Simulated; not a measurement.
# Lu2Si2Al, PBE: a self-consistent calculation at fixed positions

Program: an electronic-structure code (development build), plane waves with its own PAW datasets. The cell is a slab in vacuum. It was generated, and needn't be a real material.

## Input

Lengths are in Å, energies in eV and positions fractional. Keys for the starting density, mixing and convergence are left out.

```yaml
crystal:
  lattice:
    - [4.011072, 0.0, 0.0]
    - [-2.011293, -5.084652, 0.0]
    - [0.0, 0.0, 13.006832]
  atoms:
    - { symbol: Lu, position: [0.934694, 0.032354, 0.310772] }
    - { symbol: Lu, position: [0.65946, 0.472103, 0.156204] }
    - { symbol: Si, position: [0.234927, 0.606613, 0.301268] }
    - { symbol: Si, position: [0.384939, 0.888101, 0.15453] }
    - { symbol: Al, position: [0.951365, 0.054924, 0.053279] }
kpoints:
  mp_grid: { grid: [5, 4, 1], shift: [0.5, 0.0, 0.0] }
magnetization:
  spin_polarized: false
scf:
  occupations: { method: fermi_dirac }
  lower_state_search: "off"
hamiltonian:
  pseudopotentials: { kind: paw }
  xc: pbe
basis:
  ecutwfc: 420
```

## Result

- Free energy: -31273.7342 eV per cell, -6254.7468 eV per atom (its zero depends on the PAW datasets)
- Energy extrapolated to zero smearing: -31273.6593 eV per cell
- Valence electrons: 61
- k-points at the start of the run: 11
- Spin: not polarised

Electrons near each atom are the smooth valence density's integral over a sphere (radii in Å: Lu 1.40, Si 1.40, Al 1.40). The spheres may overlap, only waves up to 11 Å⁻¹ are summed, and the values aren't ionic charges.

| Atom | Electrons |
|---|---|
| Lu 1 | 22.80 |
| Lu 2 | 22.88 |
| Si 3 | 3.37 |
| Si 4 | 3.50 |
| Al 5 | 1.94 |

Long-wave Fourier components of the smooth valence density, as its integral over the cell times exp(-iG·r), in electrons:

| h k l | d, Å | Re | Im |
|---|---|---|---|
| 0 0 1 | 13.007 | 8.07 | -50.4 |
| 0 0 2 | 6.503 | -27.1 | -7.65 |
| 0 1 0 | 5.085 | 1.20 | -5.16 |
| 0 1 1 | 4.736 | -20.2 | -2.67 |
| 0 1 -1 | 4.736 | -11.6 | 1.34 |
| 0 0 3 | 4.336 | -1.07 | 4.27 |
| 0 1 2 | 4.006 | -5.39 | 30.5 |
| 0 1 -2 | 4.006 | -4.71 | -25.6 |
| 1 -1 0 | 3.733 | 20.6 | -4.78 |
| 1 0 0 | 3.730 | 6.91 | 21.0 |
| 1 -1 1 | 3.588 | -4.67 | -31.4 |
| 1 -1 -1 | 3.588 | 1.52 | 4.64 |
| 1 0 1 | 3.585 | 5.91 | -0.83 |
| 1 0 -1 | 3.585 | -29.6 | 13.1 |

This state isn't known to be the ground state.
